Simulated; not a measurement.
# F4Cs2Ag, a composed functional: a self-consistent calculation at fixed positions

Program: an electronic-structure code (development build), plane waves with its own PAW datasets. The cell matches entry 1509284 of the Crystallography Open Database, at 1.003 times its volume per atom.

## Input

Lengths are in Å, energies in eV and positions fractional. Keys for the starting density, mixing and convergence are left out.

```yaml
crystal:
  lattice:
    - [0.0, 4.586005, 0.0]
    - [4.586005, 0.0, 0.0]
    - [2.293003, 2.293003, -7.103753]
  atoms:
    - { symbol: F, position: [0.15, 0.15, 0.7] }
    - { symbol: F, position: [0.85, 0.85, 0.3] }
    - { symbol: Cs, position: [0.36, 0.36, 0.28] }
    - { symbol: Cs, position: [0.64, 0.64, 0.72] }
    - { symbol: F, position: [0.5, 0.0, 0.0] }
    - { symbol: F, position: [0.0, 0.5, 0.0] }
    - { symbol: Ag, position: [0.0, 0.0, 0.0] }
kpoints:
  mp_grid: { grid: [4, 4, 3], shift: [0.0, 0.0, 0.5] }
magnetization:
  spin_polarized: false
scf:
  occupations: { method: fermi_dirac }
  lower_state_search: "off"
hamiltonian:
  pseudopotentials: { kind: paw }
  xc: { exchange: r2scan, correlation: pbe }
basis:
  ecutwfc: 500
```

## Result

- Free energy: -22217.9443 eV per cell, -3173.9920 eV per atom (its zero depends on the PAW datasets)
- Energy extrapolated to zero smearing: -22217.9114 eV per cell
- Valence electrons: 65
- k-points at the start of the run: 17
- Spin: not polarised

Electrons near each atom are the smooth valence density's integral over a sphere (radii in Å: F 0.96, Cs 1.40, Ag 1.40). The spheres may overlap, only waves up to 11 Å⁻¹ are summed, and the values aren't ionic charges.

| Atom | Electrons |
|---|---|
| F 1 | 6.70 |
| F 2 | 6.70 |
| Cs 3 | 6.70 |
| Cs 4 | 6.70 |
| F 5 | 6.70 |
| F 6 | 6.70 |
| Ag 7 | 17.87 |

Long-wave Fourier components of the smooth valence density, as its integral over the cell times exp(-iG·r), in electrons:

| h k l | d, Å | Re | Im |
|---|---|---|---|
| 0 0 1 | 7.104 | 24.1 | 0.00 |
| 0 1 0 | 4.364 | 16.2 | 0.00 |
| 0 1 1 | 4.364 | 16.2 | 0.00 |
| 1 0 0 | 4.364 | 16.2 | 0.00 |
| 1 0 1 | 4.364 | 16.2 | 0.00 |
| 0 0 2 | 3.552 | 8.64 | 0.00 |
| 0 1 -1 | 3.295 | 8.50 | 0.00 |
| 1 0 -1 | 3.295 | 8.50 | 0.00 |
| 0 1 2 | 3.295 | 8.50 | 0.00 |
| 1 0 2 | 3.295 | 8.50 | 0.00 |
| 1 -1 0 | 3.243 | 20.2 | 0.00 |
| 1 1 1 | 3.243 | 20.2 | 0.00 |
| 1 1 0 | 2.950 | -3.13 | 0.00 |
| 1 -1 1 | 2.950 | -3.13 | 0.00 |

This state isn't known to be the ground state.
